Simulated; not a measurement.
# Se2YbNa, a composed functional: a self-consistent calculation at fixed positions

Program: an electronic-structure code (development build), plane waves with its own PAW datasets. The cell is a known structure type with other elements put in, at an estimated volume. It was generated, and needn't be a real material.

## Input

Lengths are in Å, energies in eV and positions fractional. Keys for the starting density, mixing and convergence are left out.

```yaml
crystal:
  lattice:
    - [4.059062, 0.0, 0.0]
    - [-2.029531, 3.515252, 0.0]
    - [-2.029531, 1.171751, 6.920825]
  atoms:
    - { symbol: Se, position: [0.26, 0.74, 0.78] }
    - { symbol: Se, position: [0.74, 0.26, 0.22] }
    - { symbol: Yb, position: [0.0, 0.0, 0.0] }
    - { symbol: Na, position: [0.5, 0.5, 0.5] }
kpoints:
  mp_grid: { grid: [3, 3, 2], shift: [0, 0, 0] }
magnetization:
  spin_polarized: false
scf:
  occupations: { method: cold, width: 0.1984 }
hamiltonian:
  pseudopotentials: { kind: paw }
  xc:
    exchange: pbe
    correlation: pbe
    exx: { coeff: 0.351, omega: 0.282 }
basis:
  ecutwfc: 420
```

## Result

The hybrid ran on the mesh above. Its free energy and density were then corrected to a 5×5×3 mesh, by adding the change that a PBE run showed between the two meshes.

- Free energy: -26227.6865 eV per cell, -6556.9216 eV per atom (its zero depends on the PAW datasets)
- Valence electrons: 65
- Spin: not polarised

Electrons near each atom are the smooth valence density's integral over a sphere (radii in Å: Se 1.40, Yb 1.40, Na 1.40). The spheres may overlap, only waves up to 11 Å⁻¹ are summed, and the values aren't ionic charges.

| Atom | Electrons |
|---|---|
| Se 1 | 15.11 |
| Se 2 | 15.11 |
| Yb 3 | 22.08 |
| Na 4 | 8.23 |

Long-wave Fourier components of the smooth valence density, as its integral over the cell times exp(-iG·r), in electrons:

| h k l | d, Å | Re | Im |
|---|---|---|---|
| 0 0 1 | 6.921 | 19.2 | 0.00 |
| 1 0 0 | 3.466 | 9.23 | 0.00 |
| 1 -1 -1 | 3.466 | 9.23 | 0.00 |
| 0 1 0 | 3.466 | 9.23 | 0.00 |
| 0 0 2 | 3.460 | 2.63 | 0.00 |
| 1 -1 0 | 3.329 | 1.17 | 0.00 |
| 0 1 1 | 3.329 | 1.18 | 0.00 |
| 1 0 -1 | 3.329 | 1.20 | 0.00 |
| 0 1 -1 | 2.911 | 43.5 | 0.00 |
| 1 0 1 | 2.911 | 43.5 | 0.00 |
| 1 -1 -2 | 2.911 | 43.5 | 0.00 |
| 0 1 2 | 2.683 | 2.75 | 0.00 |
| 1 0 -2 | 2.683 | 2.76 | 0.00 |
| 1 -1 1 | 2.683 | 2.75 | 0.00 |

This state isn't known to be the ground state.
